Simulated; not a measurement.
# S2O8Co2, a composed functional: a self-consistent calculation at fixed positions

Program: an electronic-structure code (development build), plane waves with its own PAW datasets. The cell is strained, with displaced atoms. It was generated, and needn't be a real material.

## Input

Lengths are in Å, energies in eV and positions fractional. Keys for the starting density, mixing and convergence are left out.

```yaml
crystal:
  lattice:
    - [8.569189, -0.237388, 0.107046]
    - [-0.183448, 6.783558, -0.124758]
    - [-0.465042, -0.073399, 4.772044]
  atoms:
    - { symbol: S, position: [0.318906, 0.245491, 0.980609] }
    - { symbol: S, position: [0.681423, 0.748116, 0.014483] }
    - { symbol: O, position: [0.380989, 0.251536, 0.7108] }
    - { symbol: O, position: [0.621182, 0.749129, 0.293328] }
    - { symbol: Co, position: [0.001274, 0.005423, 0.002819] }
    - { symbol: Co, position: [0.000495, 0.494923, 0.001086] }
    - { symbol: O, position: [0.153044, 0.253317, 0.925353] }
    - { symbol: O, position: [0.84832, 0.748155, 0.080866] }
    - { symbol: O, position: [0.378639, 0.072533, 0.12297] }
    - { symbol: O, position: [0.622349, 0.579114, 0.878923] }
    - { symbol: O, position: [0.617073, 0.935124, 0.887664] }
    - { symbol: O, position: [0.38011, 0.425953, 0.122167] }
kpoints:
  mp_grid: { grid: [2, 3, 4], shift: [0.0, 0.5, 0.0] }
magnetization:
  spin_polarized: false
scf:
  occupations: { method: fermi_dirac, width: 0.0234 }
  lower_state_search: "off"
hamiltonian:
  pseudopotentials: { kind: paw }
  xc: { exchange: { b88: 0.18, rpbe: 0.82 }, correlation: lda }
basis:
  ecutwfc: 420
```

## Result

- Free energy: -16763.4768 eV per cell, -1396.9564 eV per atom (its zero depends on the PAW datasets)
- Energy extrapolated to zero smearing: -16763.4294 eV per cell
- Valence electrons: 94
- k-points at the start of the run: 14
- Spin: not polarised

Electrons near each atom are the smooth valence density's integral over a sphere (radii in Å: S 1.32, O 0.95, Co 1.39). The spheres may overlap, only waves up to 11 Å⁻¹ are summed, and the values aren't ionic charges.

| Atom | Electrons |
|---|---|
| S 1 | 10.87 |
| S 2 | 10.82 |
| O 3 | 5.89 |
| O 4 | 5.83 |
| Co 5 | 15.86 |
| Co 6 | 15.78 |
| O 7 | 6.03 |
| O 8 | 5.99 |
| O 9 | 5.84 |
| O 10 | 6.07 |
| O 11 | 5.73 |
| O 12 | 5.91 |

Long-wave Fourier components of the smooth valence density, as the integral over the cell of the density times exp(-iG·r), in electrons:

| h k l | d, Å | Re | Im |
|---|---|---|---|
| 1 0 0 | 8.528 | 8.65 | -0.19 |
| 0 1 0 | 6.773 | 0.05 | -1.13 |
| 1 -1 0 | 5.460 | 30.8 | 0.67 |
| 1 1 0 | 5.160 | -30.8 | -1.03 |
| 0 0 1 | 4.775 | 59.4 | -0.69 |
| 1 0 -1 | 4.328 | 20.2 | 0.22 |
| 2 0 0 | 4.264 | 22.4 | -0.25 |
| 1 0 1 | 4.022 | 23.4 | -0.60 |
| 0 1 -1 | 3.970 | -8.99 | -0.81 |
| 0 1 1 | 3.838 | 9.26 | -1.36 |
| 2 -1 0 | 3.706 | -13.5 | 0.81 |
| 1 1 -1 | 3.652 | -15.2 | -0.96 |
| 1 -1 -1 | 3.642 | 14.4 | 1.19 |
| 1 -1 1 | 3.549 | 14.6 | 0.50 |

This state isn't known to be the ground state. Spin polarisation was switched off, and a magnetic state may lie much lower.
